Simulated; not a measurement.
# Cr2Cl2Br2, PBE: a self-consistent calculation at fixed positions

Program: an electronic-structure code (development build), plane waves with its own PAW datasets. The cell is a known structure type with other elements put in, then strained and with its atoms displaced. It was generated, and needn't be a real material.

## Input

Lengths are in Å, energies in eV and positions fractional. Keys for the starting density, mixing and convergence are left out.

```yaml
crystal:
  lattice:
    - [4.15858, -0.123556, -0.045604]
    - [-0.103374, 3.638365, -0.014398]
    - [-0.098693, -0.037242, 9.199161]
  atoms:
    - { symbol: Cr, position: [0.243333, 0.246436, 0.100417] }
    - { symbol: Cr, position: [0.743018, 0.742896, 0.893286] }
    - { symbol: Cl, position: [0.253457, 0.73725, 0.970972] }
    - { symbol: Cl, position: [0.750812, 0.241828, 0.033864] }
    - { symbol: Br, position: [0.268932, 0.740199, 0.322201] }
    - { symbol: Br, position: [0.770914, 0.250028, 0.679569] }
kpoints:
  mp_grid: { grid: [4, 5, 2], shift: [0.5, 0.0, 0.0] }
magnetization:
  spin_polarized: false
scf:
  occupations: { method: fermi_dirac, width: 0.0715 }
  lower_state_search: "off"
hamiltonian:
  pseudopotentials: { kind: paw }
  xc: pbe
basis:
  ecutwfc: 420
```

## Result

- Free energy: -14479.8542 eV per cell, -2413.3090 eV per atom (its zero depends on the PAW datasets)
- Energy extrapolated to zero smearing: -14479.7706 eV per cell
- Valence electrons: 56
- k-points at the start of the run: 20
- Spin: not polarised

Electrons near each atom are the smooth valence density's integral over a sphere (radii in Å: Cr 1.40, Cl 1.28, Br 1.40). The spheres may overlap, only waves up to 11 Å⁻¹ are summed, and the values aren't ionic charges.

| Atom | Electrons |
|---|---|
| Cr 1 | 14.03 |
| Cr 2 | 13.85 |
| Cl 3 | 6.75 |
| Cl 4 | 6.73 |
| Br 5 | 6.00 |
| Br 6 | 6.02 |

Long-wave Fourier components of the smooth valence density, as its integral over the cell times exp(-iG·r), in electrons:

| h k l | d, Å | Re | Im |
|---|---|---|---|
| 0 0 1 | 9.197 | 28.1 | 0.24 |
| 0 0 2 | 4.599 | 9.59 | 0.03 |
| 1 0 0 | 4.153 | -0.04 | 0.00 |
| 1 0 -1 | 3.816 | 18.3 | -0.56 |
| 1 0 1 | 3.754 | -18.2 | 0.07 |
| 0 1 0 | 3.634 | -0.60 | -0.05 |
| 0 1 -1 | 3.390 | 7.21 | 0.04 |
| 0 1 1 | 3.369 | -7.60 | -0.59 |
| 1 0 -2 | 3.116 | 11.1 | 0.54 |
| 0 0 3 | 3.066 | 4.83 | -0.79 |
| 1 0 2 | 3.049 | -11.2 | -2.23 |
| 0 1 -2 | 2.864 | 24.0 | 0.29 |
| 0 1 2 | 2.839 | -23.8 | -1.44 |
| 1 -1 0 | 2.817 | 6.80 | 1.47 |

This state isn't known to be the ground state.
